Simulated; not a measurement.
# RuBe3N, PBEsol with spin-orbit coupling: a self-consistent calculation at fixed positions

Program: an electronic-structure code (development build), plane waves with its own PAW datasets. The cell is a known structure type with other elements put in, at an estimated volume. It was generated, and needn't be a real material.

## Input

Lengths are in Å, energies in eV and positions fractional. Keys for the starting density, mixing and convergence are left out.

```yaml
crystal:
  lattice:
    - [3.57963998, 0.0, 0.0]
    - [0.0, 3.57963998, 0.0]
    - [0.0, 0.0, 3.57963998]
  atoms:
    - { symbol: Ru, position: [0.0, 0.0, 0.0], spin: 2, spin_axis: [0.0, 0.0, 1.0] }
    - { symbol: Be, position: [0.0, 0.5, 0.5] }
    - { symbol: Be, position: [0.5, 0.0, 0.5] }
    - { symbol: Be, position: [0.5, 0.5, 0.0] }
    - { symbol: "N", position: [0.5, 0.5, 0.5] }
kpoints:
  mp_grid: { grid: [5, 5, 5], shift: [0.5, 0.5, 0.5] }
magnetization:
  noncollinear: true
  spin_orbit: true
scf:
  occupations: { method: fermi_dirac }
hamiltonian:
  pseudopotentials: { kind: paw_fr }
  xc: pbesol
basis:
  ecutwfc: 420
```

## Result

- Free energy: -6467.6641 eV per cell, -1293.5328 eV per atom (its zero depends on the PAW datasets)
- Energy extrapolated to zero smearing: -6467.6327 eV per cell
- Valence electrons: 27
- k-points at the start of the run: 18
- Spin: spinor wavefunctions, with every site's spin moment under 0.01 μB

Electrons near each atom are the smooth valence density's integral over a sphere (radii in Å: Ru 1.40, Be 1.31, N 1.02). The spheres may overlap, only waves up to 11 Å⁻¹ are summed, and the values aren't ionic charges.

| Atom | Electrons |
|---|---|
| Ru 1 | 15.23 |
| Be 2 | 2.67 |
| Be 3 | 2.67 |
| Be 4 | 2.67 |
| N 5 | 5.05 |

Long-wave Fourier components of the smooth valence density, as its integral over the cell times exp(-iG·r), in electrons:

| h k l | d, Å | Re | Im |
|---|---|---|---|
| 0 0 1 | 3.580 | 6.53 | 0.00 |
| 0 1 0 | 3.580 | 6.53 | 0.00 |
| 1 0 0 | 3.580 | 6.53 | 0.00 |
| 0 1 1 | 2.531 | 10.7 | 0.00 |
| 0 1 -1 | 2.531 | 10.7 | 0.00 |
| 1 0 1 | 2.531 | 10.7 | 0.00 |
| 1 0 -1 | 2.531 | 10.7 | 0.00 |
| 1 1 0 | 2.531 | 10.7 | 0.00 |
| 1 -1 0 | 2.531 | 10.7 | 0.00 |
| 1 1 1 | 2.067 | 4.09 | 0.00 |
| 1 1 -1 | 2.067 | 4.09 | 0.00 |
| 1 -1 1 | 2.067 | 4.09 | 0.00 |
| 1 -1 -1 | 2.067 | 4.09 | 0.00 |
| 0 0 2 | 1.790 | 6.30 | 0.00 |

This state isn't known to be the ground state.
